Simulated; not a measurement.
# Al8Sr4, r2SCAN: a self-consistent calculation at fixed positions

Program: an electronic-structure code (development build), plane waves with its own PAW datasets. The cell is a known structure type with other elements put in, at an estimated volume. It was generated, and needn't be a real material.

## Input

Lengths are in Å, energies in eV and positions fractional. Keys for the starting density, mixing and convergence are left out.

```yaml
crystal:
  lattice:
    - [6.876718, 0.0, 0.0]
    - [0.0, 6.958797, 0.0]
    - [-3.339694, 0.0, 6.115275]
  atoms:
    - { symbol: Al, position: [0.453, 0.402, 0.256] }
    - { symbol: Al, position: [0.547, 0.902, 0.244] }
    - { symbol: Al, position: [0.547, 0.598, 0.744] }
    - { symbol: Al, position: [0.453, 0.098, 0.756] }
    - { symbol: Sr, position: [0.238, 0.1286, 0.9848] }
    - { symbol: Sr, position: [0.762, 0.6286, 0.5152] }
    - { symbol: Sr, position: [0.762, 0.8714, 0.0152] }
    - { symbol: Sr, position: [0.238, 0.3714, 0.4848] }
    - { symbol: Al, position: [0.994, 0.165, 0.172] }
    - { symbol: Al, position: [0.006, 0.665, 0.328] }
    - { symbol: Al, position: [0.006, 0.835, 0.828] }
    - { symbol: Al, position: [0.994, 0.335, 0.672] }
kpoints:
  mp_grid: { grid: [3, 3, 3], shift: [0.5, 0.5, 0.5] }
magnetization:
  spin_polarized: false
scf:
  occupations: { method: fermi_dirac }
  lower_state_search: "off"
hamiltonian:
  pseudopotentials: { kind: paw }
  xc: r2scan
basis:
  ecutwfc: 500
```

## Result

- Free energy: -18514.7999 eV per cell, -1542.9000 eV per atom (its zero depends on the PAW datasets)
- Energy extrapolated to zero smearing: -18514.6538 eV per cell
- Valence electrons: 64
- k-points at the start of the run: 10
- Spin: not polarised

Electrons near each atom are the smooth valence density's integral over a sphere (radii in Å: Al 1.40, Sr 1.40). The spheres may overlap, only waves up to 11 Å⁻¹ are summed, and the values aren't ionic charges.

| Atom | Electrons |
|---|---|
| Al 1 | 2.01 |
| Al 2 | 2.01 |
| Al 3 | 2.01 |
| Al 4 | 2.01 |
| Sr 5 | 8.74 |
| Sr 6 | 8.74 |
| Sr 7 | 8.74 |
| Sr 8 | 8.74 |
| Al 9 | 2.11 |
| Al 10 | 2.11 |
| Al 11 | 2.11 |
| Al 12 | 2.11 |

Long-wave Fourier components of the smooth valence density, as its integral over the cell times exp(-iG·r), in electrons:

| h k l | d, Å | Re | Im |
|---|---|---|---|
| 1 0 0 | 6.035 | 2.82 | 0.00 |
| 0 1 1 | 4.594 | 20.6 | 0.00 |
| 0 1 -1 | 4.594 | 20.6 | 0.00 |
| 1 1 0 | 4.559 | -20.6 | 0.00 |
| 1 -1 0 | 4.559 | 20.6 | 0.00 |
| 1 1 -1 | 4.524 | -0.66 | 0.00 |
| 1 -1 -1 | 4.524 | -0.66 | 0.00 |
| 1 0 -2 | 3.482 | -1.28 | 0.00 |
| 0 2 0 | 3.479 | -1.38 | 0.00 |
| 1 1 1 | 3.149 | 3.22 | 0.00 |
| 1 -1 1 | 3.149 | 3.22 | 0.00 |
| 1 1 -2 | 3.114 | -11.6 | 0.00 |
| 1 -1 -2 | 3.114 | 11.6 | 0.00 |
| 2 1 -1 | 3.082 | -11.4 | 0.00 |

This state isn't known to be the ground state.
